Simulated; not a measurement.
# Ge2, PBE: a self-consistent calculation at fixed positions

Program: an electronic-structure code (development build), plane waves with its own PAW datasets. The system is an isolated atom, molecule or cluster in a periodic box.

## Input

Lengths are in Å, energies in eV and positions fractional. Keys for the starting density, mixing and convergence are left out.

```yaml
crystal:
  lattice:
    - [8.337607, 0.0, 0.0]
    - [0.0, 9.758903, 0.0]
    - [0.0, 0.0, 6.263027]
  atoms:
    - { symbol: Ge, position: [0.101801, 0.256337, 0.517973] }
    - { symbol: Ge, position: [0.896882, 0.117741, 0.485437] }
kpoints:
  mp_grid: { grid: [1, 1, 1], shift: [0.0, 0.0, 0.0] }
magnetization:
  spin_polarized: false
scf:
  occupations: { method: fermi_dirac }
  lower_state_search: "off"
hamiltonian:
  pseudopotentials: { kind: paw }
  xc: pbe
basis:
  ecutwfc: 420
```

## Result

- Free energy: -8585.2094 eV per cell, -4292.6047 eV per atom (its zero depends on the PAW datasets)
- Energy extrapolated to zero smearing: -8585.0200 eV per cell
- Valence electrons: 28
- k-points at the start of the run: 1
- Spin: not polarised

Electrons near each atom are the smooth valence density's integral over a sphere (radii in Å: Ge 1.40). The spheres may overlap, only waves up to 11 Å⁻¹ are summed, and the values aren't ionic charges.

| Atom | Electrons |
|---|---|
| Ge 1 | 12.72 |
| Ge 2 | 12.71 |

Long-wave Fourier components of the smooth valence density, as its integral over the cell times exp(-iG·r), in electrons:

| h k l | d, Å | Re | Im |
|---|---|---|---|
| 0 1 0 | 9.759 | 9.33 | -22.3 |
| 1 0 0 | 8.338 | 21.0 | 0.09 |
| 1 1 0 | 6.339 | 4.64 | -11.0 |
| 1 -1 0 | 6.339 | 9.39 | 22.7 |
| 0 0 1 | 6.263 | -25.1 | 0.27 |
| 0 1 1 | 5.271 | -7.80 | 19.3 |
| 0 1 -1 | 5.271 | -9.04 | 21.0 |
| 1 0 1 | 5.008 | -17.5 | 0.12 |
| 1 0 -1 | 5.008 | -20.4 | -0.30 |
| 0 2 0 | 4.880 | -10.7 | -10.8 |
| 1 1 1 | 4.455 | -3.33 | 8.12 |
| 1 1 -1 | 4.455 | -5.15 | 11.8 |
| 1 -1 1 | 4.455 | -8.57 | -20.2 |
| 1 -1 -1 | 4.455 | -8.50 | -21.2 |

This state isn't known to be the ground state.
